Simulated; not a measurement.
# Pd2InDy, PBE +U: a self-consistent calculation at fixed positions

Program: an electronic-structure code (development build), plane waves with its own PAW datasets. The cell matches entry 1524285 of the Crystallography Open Database, at 0.982 times its volume per atom.

## Input

Lengths are in Å, energies in eV and positions fractional. Keys for the starting density, mixing and convergence are left out.

```yaml
crystal:
  lattice:
    - [0.0, 3.33981104, 3.33981104]
    - [3.33981104, 0.0, 3.33981104]
    - [3.33981104, 3.33981104, 0.0]
  atoms:
    - { symbol: Pd, position: [0.25, 0.25, 0.25] }
    - { symbol: Pd, position: [0.75, 0.75, 0.75] }
    - { symbol: In, position: [0.0, 0.0, 0.0] }
    - { symbol: Dy, position: [0.5, 0.5, 0.5] }
kpoints:
  mp_grid: { grid: [5, 5, 5], shift: [0.0, 0.0, 0.0] }
magnetization:
  spin_polarized: true
scf:
  occupations: { method: fermi_dirac }
hamiltonian:
  pseudopotentials: { kind: paw }
  xc: pbe
  hubbard:
    projectors: all-electron-ortho-atomic
    sites: [{ species: Dy, l: f, u_eff: 2.05 }]
basis:
  ecutwfc: 420
```

## Result

- Free energy: -30151.5479 eV per cell, -7537.8870 eV per atom (its zero depends on the PAW datasets)
- Energy extrapolated to zero smearing: -30151.4877 eV per cell
- Valence electrons: 69
- k-points at the start of the run: 63 (the crystal's symmetry wasn't imposed)
- Spin: collinear
- Total spin moment of the cell: about 5.0 μB

Electrons near each atom are the smooth valence density's integral over a sphere (radii in Å: Pd 1.40, In 1.40, Dy 1.40). The spheres may overlap, only waves up to 11 Å⁻¹ are summed, and the values aren't ionic charges. The spin moments are the program's own, from other spheres that don't overlap.

| Atom | Electrons | Spin moment, μB |
|---|---|---|
| Pd 1 | 17.36 | 0.01 |
| Pd 2 | 17.36 | 0.01 |
| In 3 | 11.59 | 0.01 |
| Dy 4 | 17.91 | 4.85 |

Eigenvalues of the Hubbard occupation matrices (spin up; spin down):

- Dy 4 4f: 1.00 1.00 1.00 1.00 1.00 1.00 1.00; 0.01 0.01 0.01 0.01 0.18 0.99 0.99

Long-wave Fourier components of the smooth valence density, as the integral over the cell of the density times exp(-iG·r), in electrons:

| h k l | d, Å | Re | Im |
|---|---|---|---|
| 0 0 1 | 3.857 | -5.53 | 0.00 |
| 0 1 0 | 3.857 | -5.53 | 0.00 |
| 1 0 0 | 3.857 | -5.53 | 0.00 |
| 1 1 1 | 3.857 | -5.53 | 0.00 |
| 0 1 1 | 3.340 | -3.51 | 0.00 |
| 1 0 1 | 3.340 | -3.51 | 0.00 |
| 1 1 0 | 3.340 | -3.51 | 0.00 |
| 0 1 -1 | 2.362 | 34.6 | 0.00 |
| 1 0 -1 | 2.362 | 34.6 | 0.00 |
| 1 1 2 | 2.362 | 34.6 | 0.00 |
| 1 2 1 | 2.362 | 34.6 | 0.00 |
| 1 -1 0 | 2.362 | 34.6 | 0.00 |
| 2 1 1 | 2.362 | 34.6 | 0.00 |
| 0 1 2 | 2.014 | -3.84 | 0.00 |

This state isn't known to be the ground state. An open f shell has many self-consistent states, and a run often ends in a higher one.
